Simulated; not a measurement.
# B2YRu3, PBEsol with spin-orbit coupling: a self-consistent calculation at fixed positions

Program: an electronic-structure code (development build), plane waves with its own PAW datasets. The cell is a known structure type with other elements put in, then strained and with its atoms displaced. It was generated, and needn't be a real material.

## Input

Lengths are in Å, energies in eV and positions fractional. Keys for the starting density, mixing and convergence are left out.

```yaml
crystal:
  lattice:
    - [2.893408, 4.803364, -0.016307]
    - [2.779985, -4.737806, -0.025112]
    - [0.045093, -0.002655, -3.179223]
  atoms:
    - { symbol: B, position: [0.347299, 0.714431, 0.962102] }
    - { symbol: B, position: [0.657031, 0.304972, 0.014084] }
    - { symbol: "Y", position: [0.974603, 0.012783, 0.056306] }
    - { symbol: Ru, position: [0.527319, 0.006657, 0.475795], spin: 2, spin_axis: [0.01418, -0.00084, -0.9999] }
    - { symbol: Ru, position: [0.984949, 0.474488, 0.564133], spin: 2, spin_axis: [0.01418, -0.00084, -0.9999] }
    - { symbol: Ru, position: [0.467963, 0.459542, 0.507354], spin: 2, spin_axis: [0.01418, -0.00084, -0.9999] }
kpoints:
  mp_grid: { grid: [4, 4, 6], shift: [0.5, 0.5, 0.5] }
magnetization:
  noncollinear: true
  spin_orbit: true
scf:
  occupations: { method: fermi_dirac, width: 0.0368 }
hamiltonian:
  pseudopotentials: { kind: paw_fr }
  xc: pbesol
basis:
  ecutwfc: 420
```

## Result

- Free energy: -21556.4753 eV per cell, -3592.7459 eV per atom (its zero depends on the PAW datasets)
- Energy extrapolated to zero smearing: -21556.4631 eV per cell
- Valence electrons: 65
- k-points at the start of the run: 96
- Spin: spinor wavefunctions, with every site's spin moment under 0.01 μB

Electrons near each atom are the smooth valence density's integral over a sphere (radii in Å: B 1.15, Y 1.40, Ru 1.40). The spheres may overlap, only waves up to 11 Å⁻¹ are summed, and the values aren't ionic charges.

| Atom | Electrons |
|---|---|
| B 1 | 2.85 |
| B 2 | 3.07 |
| Y 3 | 8.95 |
| Ru 4 | 15.61 |
| Ru 5 | 15.27 |
| Ru 6 | 15.19 |

Long-wave Fourier components of the smooth valence density, as the integral over the cell of the density times exp(-iG·r), in electrons:

| h k l | d, Å | Re | Im |
|---|---|---|---|
| 1 0 0 | 4.926 | -7.31 | 2.19 |
| 0 1 0 | 4.825 | -5.79 | -6.50 |
| 1 -1 0 | 4.770 | -7.96 | 3.60 |
| 0 0 1 | 3.179 | -21.3 | 1.20 |
| 1 1 0 | 2.836 | -2.51 | 3.80 |
| 2 -1 0 | 2.802 | -2.68 | -2.28 |
| 1 -2 0 | 2.746 | -2.23 | 3.21 |
| 1 0 1 | 2.693 | 12.5 | 2.89 |
| 0 1 1 | 2.679 | 11.3 | -3.23 |
| 1 0 -1 | 2.650 | 11.2 | -2.37 |
| 1 -1 -1 | 2.648 | 10.3 | 3.02 |
| 1 -1 1 | 2.643 | 10.4 | -3.56 |
| 0 1 -1 | 2.631 | 10.9 | 9.92 |
| 2 0 0 | 2.463 | 25.2 | 3.16 |

This state isn't known to be the ground state.
